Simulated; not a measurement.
# Cr2N2, PBE +U: a self-consistent calculation at fixed positions

Program: an electronic-structure code (development build), plane waves with its own PAW datasets. The cell is a known structure type with other elements put in, at an estimated volume. It was generated, and needn't be a real material.

## Input

Lengths are in Å, energies in eV and positions fractional. Keys for the starting density, mixing and convergence are left out.

```yaml
crystal:
  lattice:
    - [4.13673256, 2.06836628, 2.06836628]
    - [2.06836628, 4.13673256, 2.06836628]
    - [2.06836628, 2.06836628, 4.13673256]
  atoms:
    - { symbol: Cr, position: [0.0, 0.0, 0.0], spin: 3.0 }
    - { symbol: Cr, position: [0.5, 0.5, 0.5], spin: -3.0 }
    - { symbol: "N", position: [0.25, 0.25, 0.25] }
    - { symbol: "N", position: [0.75, 0.75, 0.75] }
kpoints:
  mp_grid: { grid: [7, 7, 7], shift: [0.5, 0.5, 0.5] }
magnetization:
  spin_polarized: true
scf:
  occupations: { method: fermi_dirac, width: 0.0194 }
hamiltonian:
  pseudopotentials: { kind: paw }
  xc: pbe
  hubbard:
    projectors: all-electron-ortho-atomic
    sites: [{ species: Cr, l: d, u_eff: 2.34 }]
basis:
  ecutwfc: 420
```

## Result

- Free energy: -7522.0512 eV per cell, -1880.5128 eV per atom (its zero depends on the PAW datasets)
- Energy extrapolated to zero smearing: -7522.0512 eV per cell
- Valence electrons: 38
- k-points at the start of the run: 44
- Spin: collinear
- Total spin moment of the cell: about 0.0 μB

Electrons near each atom are the smooth valence density's integral over a sphere (radii in Å: Cr 1.40, N 1.02). The spheres may overlap, only waves up to 11 Å⁻¹ are summed, and the values aren't ionic charges. The spin moments are the program's own, from other spheres that don't overlap.

| Atom | Electrons | Spin moment, μB |
|---|---|---|
| Cr 1 | 14.05 | 2.41 |
| Cr 2 | 14.05 | -2.41 |
| N 3 | 5.07 | 0.00 |
| N 4 | 5.07 | 0.00 |

Long-wave Fourier components of the smooth valence density, as its integral over the cell times exp(-iG·r), in electrons:

| h k l | d, Å | Re | Im |
|---|---|---|---|
| 0 1 1 | 2.388 | 10.2 | 0.00 |
| 1 0 1 | 2.388 | 10.2 | 0.00 |
| 1 1 0 | 2.388 | 10.2 | 0.00 |
| 2 2 2 | 2.388 | 10.3 | 0.00 |
| 1 1 2 | 2.068 | 18.2 | 0.00 |
| 2 1 1 | 2.068 | 18.2 | 0.00 |
| 1 2 1 | 2.068 | 18.2 | 0.00 |
| 0 1 -1 | 1.463 | 10.5 | 0.00 |
| 1 0 -1 | 1.463 | 10.5 | 0.00 |
| 2 3 3 | 1.463 | 10.6 | 0.00 |
| 3 2 3 | 1.463 | 10.6 | 0.00 |
| 1 -1 0 | 1.463 | 10.5 | 0.00 |
| 3 3 2 | 1.463 | 10.6 | 0.00 |
| 2 1 3 | 1.247 | 5.15 | 0.00 |

This state isn't known to be the ground state.
